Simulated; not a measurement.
# O8TaRb3, PBE: a self-consistent calculation at fixed positions

Program: an electronic-structure code (development build), plane waves with its own PAW datasets. The cell is disordered. It was generated, and needn't be a real material.

## Input

Lengths are in Å, energies in eV and positions fractional. Keys for the starting density, mixing and convergence are left out.

```yaml
crystal:
  lattice:
    - [6.370883, -0.389959, 0.009512]
    - [-0.087584, 6.179599, -0.24697]
    - [0.524636, -0.448255, 5.680232]
  atoms:
    - { symbol: O, position: [0.369277, 0.661157, 0.319847] }
    - { symbol: O, position: [0.555636, 0.452588, 0.214577] }
    - { symbol: O, position: [0.770669, 0.031481, 0.32502] }
    - { symbol: O, position: [0.673919, 0.331716, 0.937467] }
    - { symbol: Ta, position: [0.161279, 0.493629, 0.832165] }
    - { symbol: Rb, position: [0.219369, 0.146875, 0.235148] }
    - { symbol: O, position: [0.908112, 0.182428, 0.888731] }
    - { symbol: O, position: [0.446879, 0.479519, 0.516185] }
    - { symbol: O, position: [0.295527, 0.136203, 0.69875] }
    - { symbol: O, position: [0.640093, 0.191689, 0.571706] }
    - { symbol: Rb, position: [0.616465, 0.79611, 0.928649] }
    - { symbol: Rb, position: [0.927007, 0.637146, 0.377908] }
kpoints:
  mp_grid: { grid: [3, 3, 3], shift: [0.0, 0.5, 0.0] }
magnetization:
  spin_polarized: false
scf:
  occupations: { method: fermi_dirac }
  lower_state_search: "off"
hamiltonian:
  pseudopotentials: { kind: paw }
  xc: pbe
basis:
  ecutwfc: 420
```

## Result

- Free energy: -24248.2216 eV per cell, -2020.6851 eV per atom (its zero depends on the PAW datasets)
- Energy extrapolated to zero smearing: -24248.0417 eV per cell
- Valence electrons: 88
- k-points at the start of the run: 14
- Spin: not polarised

Electrons near each atom are the smooth valence density's integral over a sphere (radii in Å: O 0.95, Ta 1.40, Rb 1.40). The spheres may overlap, only waves up to 11 Å⁻¹ are summed, and the values aren't ionic charges.

| Atom | Electrons |
|---|---|
| O 1 | 5.33 |
| O 2 | 5.35 |
| O 3 | 5.32 |
| O 4 | 5.28 |
| Ta 5 | 10.61 |
| Rb 6 | 7.50 |
| O 7 | 5.30 |
| O 8 | 5.34 |
| O 9 | 5.30 |
| O 10 | 5.17 |
| Rb 11 | 7.49 |
| Rb 12 | 7.50 |

Long-wave Fourier components of the smooth valence density, as the integral over the cell of the density times exp(-iG·r), in electrons:

| h k l | d, Å | Re | Im |
|---|---|---|---|
| 1 0 0 | 6.339 | -8.64 | 0.42 |
| 0 1 0 | 6.128 | -11.7 | -12.2 |
| 0 0 1 | 5.658 | 0.29 | -1.26 |
| 1 -1 0 | 4.555 | 4.04 | 7.92 |
| 1 0 1 | 4.423 | 7.47 | 6.43 |
| 0 1 -1 | 4.412 | -8.97 | -0.87 |
| 1 1 0 | 4.271 | 4.30 | 7.27 |
| 1 0 -1 | 4.045 | 0.82 | -0.04 |
| 0 1 1 | 3.942 | 8.08 | -3.02 |
| 1 -1 1 | 3.837 | -6.59 | -0.93 |
| 1 1 -1 | 3.439 | -0.15 | -2.34 |
| 1 1 1 | 3.380 | -3.73 | -17.3 |
| 1 -1 -1 | 3.316 | 2.71 | 15.1 |
| 2 0 0 | 3.170 | -7.24 | -4.62 |

This state isn't known to be the ground state.
